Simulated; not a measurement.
# Cs2Sb2Br4, PBE: a self-consistent calculation at fixed positions

Program: an electronic-structure code (development build), plane waves with its own PAW datasets. The cell is a known structure type with other elements put in, then strained and with its atoms displaced. It was generated, and needn't be a real material.

## Input

Lengths are in Å, energies in eV and positions fractional. Keys for the starting density, mixing and convergence are left out.

```yaml
crystal:
  lattice:
    - [4.736048, 5.631097, 0.118407]
    - [4.637467, -5.549363, -0.078072]
    - [3.385491, -0.065456, -5.337338]
  atoms:
    - { symbol: Cs, position: [0.649684, 0.332352, 0.769241] }
    - { symbol: Cs, position: [0.365754, 0.655092, 0.23807] }
    - { symbol: Sb, position: [0.084793, 0.919387, 0.766653] }
    - { symbol: Sb, position: [0.940071, 0.088609, 0.230132] }
    - { symbol: Br, position: [0.798406, 0.854957, 0.719988] }
    - { symbol: Br, position: [0.135599, 0.190613, 0.823827] }
    - { symbol: Br, position: [0.247895, 0.109151, 0.301028] }
    - { symbol: Br, position: [0.898245, 0.770744, 0.216725] }
kpoints:
  mp_grid: { grid: [3, 3, 4], shift: [0.0, 0.0, 0.0] }
magnetization:
  spin_polarized: false
scf:
  occupations: { method: fermi_dirac, width: 0.0144 }
  lower_state_search: "off"
hamiltonian:
  pseudopotentials: { kind: paw }
  xc: pbe
basis:
  ecutwfc: 420
```

## Result

- Free energy: -35434.6779 eV per cell, -4429.3347 eV per atom (its zero depends on the PAW datasets)
- Energy extrapolated to zero smearing: -35434.6760 eV per cell
- Valence electrons: 76
- k-points at the start of the run: 19
- Spin: not polarised

Electrons near each atom are the smooth valence density's integral over a sphere (radii in Å: Cs 1.40, Sb 1.40, Br 1.40). The spheres may overlap, only waves up to 11 Å⁻¹ are summed, and the values aren't ionic charges.

| Atom | Electrons |
|---|---|
| Cs 1 | 6.71 |
| Cs 2 | 6.70 |
| Sb 3 | 13.97 |
| Sb 4 | 13.69 |
| Br 5 | 6.49 |
| Br 6 | 6.83 |
| Br 7 | 6.40 |
| Br 8 | 6.52 |

Long-wave Fourier components of the smooth valence density, as its integral over the cell times exp(-iG·r), in electrons:

| h k l | d, Å | Re | Im |
|---|---|---|---|
| 1 0 0 | 6.574 | 25.1 | -2.53 |
| 0 1 0 | 6.369 | 26.1 | 0.39 |
| 1 -1 0 | 5.587 | 26.7 | -4.64 |
| 0 1 1 | 5.477 | 0.67 | -0.29 |
| 1 0 1 | 5.410 | 2.18 | -0.21 |
| 0 0 1 | 5.349 | 4.88 | -0.46 |
| 1 1 1 | 4.550 | 1.05 | -0.09 |
| 1 1 0 | 3.967 | 21.3 | -2.12 |
| 1 -1 -1 | 3.934 | -15.9 | 0.48 |
| 1 -1 1 | 3.798 | 19.0 | 0.95 |
| 2 0 1 | 3.543 | 30.7 | -5.66 |
| 0 2 1 | 3.513 | -29.4 | -0.76 |
| 1 0 -1 | 3.492 | 2.72 | -0.07 |
| 2 -1 0 | 3.416 | 13.0 | -2.31 |

This state isn't known to be the ground state.
